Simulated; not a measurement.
# Dy4S4Te4, PBE: a self-consistent calculation at fixed positions

Program: an electronic-structure code (development build), plane waves with its own PAW datasets. The cell is a known structure type with other elements put in, then strained and with its atoms displaced. It was generated, and needn't be a real material.

## Input

Lengths are in Å, energies in eV and positions fractional. Keys for the starting density, mixing and convergence are left out.

```yaml
crystal:
  lattice:
    - [7.558696, 0.180177, 0.027125]
    - [0.096749, 4.05027, 0.002214]
    - [0.03557, 0.005406, 9.762104]
  atoms:
    - { symbol: Dy, position: [0.225038, 0.259182, 0.34068] }
    - { symbol: Dy, position: [0.279353, 0.748081, 0.836663] }
    - { symbol: Dy, position: [0.737391, 0.248696, 0.155558] }
    - { symbol: Dy, position: [0.780056, 0.748705, 0.664659] }
    - { symbol: S, position: [0.097776, 0.254956, 0.04105] }
    - { symbol: S, position: [0.395227, 0.752462, 0.53914] }
    - { symbol: S, position: [0.598223, 0.256848, 0.457036] }
    - { symbol: S, position: [0.910756, 0.750112, 0.953107] }
    - { symbol: Te, position: [0.08057, 0.251244, 0.642742] }
    - { symbol: Te, position: [0.415575, 0.722458, 0.144691] }
    - { symbol: Te, position: [0.591078, 0.244737, 0.84635] }
    - { symbol: Te, position: [0.918254, 0.759605, 0.349613] }
kpoints:
  mp_grid: { grid: [3, 5, 2], shift: [0.5, 0.5, 0.0] }
magnetization:
  spin_polarized: false
scf:
  occupations: { method: fermi_dirac }
  lower_state_search: "off"
hamiltonian:
  pseudopotentials: { kind: paw }
  xc: pbe
basis:
  ecutwfc: 420
```

## Result

- Free energy: -73948.6530 eV per cell, -6162.3878 eV per atom (its zero depends on the PAW datasets)
- Energy extrapolated to zero smearing: -73947.1090 eV per cell
- Valence electrons: 168
- k-points at the start of the run: 16
- Spin: not polarised

Electrons near each atom are the smooth valence density's integral over a sphere (radii in Å: Dy 1.40, S 1.32, Te 1.40). The spheres may overlap, only waves up to 11 Å⁻¹ are summed, and the values aren't ionic charges.

| Atom | Electrons |
|---|---|
| Dy 1 | 17.86 |
| Dy 2 | 17.84 |
| Dy 3 | 17.85 |
| Dy 4 | 17.88 |
| S 5 | 5.12 |
| S 6 | 5.11 |
| S 7 | 5.09 |
| S 8 | 5.14 |
| Te 9 | 14.21 |
| Te 10 | 14.19 |
| Te 11 | 14.22 |
| Te 12 | 14.21 |

Long-wave Fourier components of the smooth valence density, as its integral over the cell times exp(-iG·r), in electrons:

| h k l | d, Å | Re | Im |
|---|---|---|---|
| 0 0 1 | 9.762 | 0.05 | 0.96 |
| 1 0 0 | 7.552 | 2.39 | 0.36 |
| 1 0 1 | 5.994 | -19.6 | 0.26 |
| 1 0 -1 | 5.953 | -17.5 | 2.69 |
| 0 0 2 | 4.881 | -27.7 | -0.47 |
| 1 0 2 | 4.113 | 26.5 | -2.71 |
| 1 0 -2 | 4.086 | -26.6 | -0.02 |
| 0 1 0 | 4.047 | -2.30 | -0.16 |
| 2 0 0 | 3.776 | -28.6 | 3.44 |
| 0 1 1 | 3.739 | -18.0 | 2.25 |
| 0 1 -1 | 3.737 | 16.3 | -1.04 |
| 1 1 0 | 3.640 | 2.86 | 1.44 |
| 2 0 1 | 3.530 | 11.3 | 1.14 |
| 2 0 -1 | 3.513 | -13.5 | 1.49 |

This state isn't known to be the ground state.
